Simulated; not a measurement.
# Ga4F2Sc2, a composed functional: a self-consistent calculation at fixed positions

Program: an electronic-structure code (development build), plane waves with its own PAW datasets. The cell is a known structure type with other elements put in, at an estimated volume. It was generated, and needn't be a real material.

## Input

Lengths are in Å, energies in eV and positions fractional. Keys for the starting density, mixing and convergence are left out.

```yaml
crystal:
  lattice:
    - [4.08065, 0.0, 0.0]
    - [2.040325, -4.82764, 0.0]
    - [0.0, 0.0, -6.536924]
  atoms:
    - { symbol: Ga, position: [0.364, 0.272, 0.05] }
    - { symbol: Ga, position: [0.636, 0.728, 0.55] }
    - { symbol: Ga, position: [0.636, 0.728, 0.95] }
    - { symbol: Ga, position: [0.364, 0.272, 0.45] }
    - { symbol: F, position: [0.204, 0.592, 0.75] }
    - { symbol: F, position: [0.796, 0.408, 0.25] }
    - { symbol: Sc, position: [0.915, 0.17, 0.75] }
    - { symbol: Sc, position: [0.085, 0.83, 0.25] }
kpoints:
  mp_grid: { grid: [5, 4, 3], shift: [0.0, 0.0, 0.0] }
magnetization:
  spin_polarized: false
scf:
  occupations: { method: tetrahedron }
  lower_state_search: "off"
hamiltonian:
  pseudopotentials: { kind: paw }
  xc: { exchange: r2scan, correlation: pbesol }
basis:
  ecutwfc: 500
```

## Result

- Free energy: -21090.9800 eV per cell, -2636.3725 eV per atom (its zero depends on the PAW datasets)
- Valence electrons: 88
- k-points at the start of the run: 22
- Spin: not polarised

Electrons near each atom are the smooth valence density's integral over a sphere (radii in Å: Ga 1.40, F 0.96, Sc 1.40). The spheres may overlap, only waves up to 11 Å⁻¹ are summed, and the values aren't ionic charges.

| Atom | Electrons |
|---|---|
| Ga 1 | 12.04 |
| Ga 2 | 12.04 |
| Ga 3 | 12.04 |
| Ga 4 | 12.04 |
| F 5 | 6.72 |
| F 6 | 6.72 |
| Sc 7 | 9.38 |
| Sc 8 | 9.38 |

Long-wave Fourier components of the smooth valence density, as its integral over the cell times exp(-iG·r), in electrons:

| h k l | d, Å | Re | Im |
|---|---|---|---|
| 0 1 0 | 4.828 | -8.51 | 0.00 |
| 0 1 1 | 3.883 | -5.91 | 0.00 |
| 0 1 -1 | 3.883 | 5.91 | 0.00 |
| 1 0 0 | 3.759 | -10.5 | 0.00 |
| 1 1 0 | 3.759 | -10.5 | 0.00 |
| 0 0 2 | 3.268 | 6.25 | 0.00 |
| 1 0 1 | 3.259 | -4.75 | 0.00 |
| 1 0 -1 | 3.259 | 4.75 | 0.00 |
| 1 1 1 | 3.259 | 4.76 | 0.00 |
| 1 1 -1 | 3.259 | -4.76 | 0.00 |
| 0 1 2 | 2.707 | -0.40 | 0.00 |
| 0 1 -2 | 2.707 | -0.40 | 0.00 |
| 1 2 0 | 2.527 | 19.5 | 0.00 |
| 1 -1 0 | 2.527 | 19.5 | 0.00 |

This state isn't known to be the ground state.
